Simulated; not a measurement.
# Sb2Mn2, HSE06: a self-consistent calculation at fixed positions

Program: an electronic-structure code (development build), plane waves with its own PAW datasets. The cell is a known structure type with other elements put in, at an estimated volume. It was generated, and needn't be a real material.

## Input

Lengths are in Å, energies in eV and positions fractional. Keys for the starting density, mixing and convergence are left out.

```yaml
crystal:
  lattice:
    - [3.978758, 0.0, 0.0]
    - [-1.989379, 3.445706, 0.0]
    - [0.0, 0.0, 5.276445]
  atoms:
    - { symbol: Sb, position: [0.3333, 0.6667, 0.25] }
    - { symbol: Sb, position: [0.6666, 0.3333, 0.75] }
    - { symbol: Mn, position: [0.0, 0.0, 0.0], spin: 4.5 }
    - { symbol: Mn, position: [0.0, 0.0, 0.5], spin: 4.5 }
kpoints:
  mp_grid: { grid: [5, 5, 4], shift: [0, 0, 0] }
magnetization:
  spin_polarized: true
scf:
  occupations: { method: gaussian, width: 0.0163 }
hamiltonian:
  pseudopotentials: { kind: paw }
  xc: hse06
basis:
  ecutwfc: 420
```

## Result

- Free energy: -20773.4627 eV per cell, -5193.3657 eV per atom (its zero depends on the PAW datasets)
- Energy extrapolated to zero smearing: -20773.4626 eV per cell
- Valence electrons: 60
- k-points at the start of the run: 27
- Spin: collinear
- Total spin moment of the cell: about 7.2 μB

Electrons near each atom are the smooth valence density's integral over a sphere (radii in Å: Sb 1.40, Mn 1.40). The spheres may overlap, only waves up to 11 Å⁻¹ are summed, and the values aren't ionic charges. The spin moments are the program's own, from other spheres that don't overlap.

| Atom | Electrons | Spin moment, μB |
|---|---|---|
| Sb 1 | 13.40 | -0.16 |
| Sb 2 | 13.40 | -0.16 |
| Mn 3 | 14.62 | 3.73 |
| Mn 4 | 14.62 | 3.73 |

Long-wave Fourier components of the smooth valence density, as its integral over the cell times exp(-iG·r), in electrons:

| h k l | d, Å | Re | Im |
|---|---|---|---|
| 0 1 0 | 3.446 | 12.6 | 0.00 |
| 1 0 0 | 3.446 | 12.6 | 0.00 |
| 1 -1 0 | 3.446 | 12.6 | 0.00 |
| 0 1 1 | 2.885 | 14.9 | 0.00 |
| 0 1 -1 | 2.885 | -14.9 | 0.00 |
| 1 0 1 | 2.885 | -14.9 | 0.00 |
| 1 0 -1 | 2.885 | 14.9 | 0.00 |
| 1 -1 1 | 2.885 | 14.9 | 0.00 |
| 1 -1 -1 | 2.885 | -14.9 | 0.00 |
| 0 0 2 | 2.638 | 3.06 | 0.00 |
| 0 1 2 | 2.095 | 21.8 | 0.00 |
| 0 1 -2 | 2.095 | 21.8 | 0.00 |
| 1 0 2 | 2.095 | 21.8 | 0.00 |
| 1 0 -2 | 2.095 | 21.8 | 0.00 |

This state isn't known to be the ground state.
